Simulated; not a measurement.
# AlS2Na, PBE: a self-consistent calculation at fixed positions

Program: an electronic-structure code (development build), plane waves with its own PAW datasets. The cell is a known structure type with other elements put in, at an estimated volume. It was generated, and needn't be a real material.

## Input

Lengths are in Å, energies in eV and positions fractional. Keys for the starting density, mixing and convergence are left out.

```yaml
crystal:
  lattice:
    - [1.875013, 3.247617, 0.0]
    - [-1.875013, 3.247617, 0.0]
    - [0.0, -2.165075, 6.33664]
  atoms:
    - { symbol: Al, position: [0.0, 0.0, 0.0] }
    - { symbol: S, position: [0.25716, 0.25716, 0.77148] }
    - { symbol: S, position: [0.74284, 0.74284, 0.22852] }
    - { symbol: Na, position: [0.5, 0.5, 0.5] }
kpoints:
  mp_grid: { grid: [6, 6, 3], shift: [0.5, 0.5, 0.5] }
magnetization:
  spin_polarized: false
scf:
  occupations: { method: cold, width: 0.0206 }
  lower_state_search: "off"
hamiltonian:
  pseudopotentials: { kind: paw }
  xc: pbe
basis:
  ecutwfc: 420
```

## Result

- Free energy: -3832.3211 eV per cell, -958.0803 eV per atom (its zero depends on the PAW datasets)
- Energy extrapolated to zero smearing: -3832.3211 eV per cell
- Valence electrons: 24
- k-points at the start of the run: 33
- Spin: not polarised

Electrons near each atom are the smooth valence density's integral over a sphere (radii in Å: Al 1.40, S 1.32, Na 1.40). The spheres may overlap, only waves up to 11 Å⁻¹ are summed, and the values aren't ionic charges.

| Atom | Electrons |
|---|---|
| Al 1 | 1.79 |
| S 2 | 5.34 |
| S 3 | 5.34 |
| Na 4 | 8.37 |

Long-wave Fourier components of the smooth valence density, as the integral over the cell of the density times exp(-iG·r), in electrons:

| h k l | d, Å | Re | Im |
|---|---|---|---|
| 0 0 1 | 6.337 | -4.84 | 0.00 |
| 0 1 0 | 3.201 | -6.56 | 0.00 |
| 1 1 -1 | 3.201 | -6.56 | 0.00 |
| 1 0 0 | 3.201 | -6.56 | 0.00 |
| 0 0 2 | 3.168 | 1.71 | 0.00 |
| 0 1 -1 | 3.073 | 1.61 | 0.00 |
| 1 0 -1 | 3.073 | 1.61 | 0.00 |
| 1 1 0 | 3.073 | 1.61 | 0.00 |
| 0 1 1 | 2.681 | 10.7 | 0.00 |
| 1 0 1 | 2.681 | 10.7 | 0.00 |
| 1 1 -2 | 2.681 | 10.7 | 0.00 |
| 0 1 -2 | 2.469 | -6.82 | 0.00 |
| 1 0 -2 | 2.469 | -6.82 | 0.00 |
| 1 1 1 | 2.469 | -6.82 | 0.00 |

This state isn't known to be the ground state.
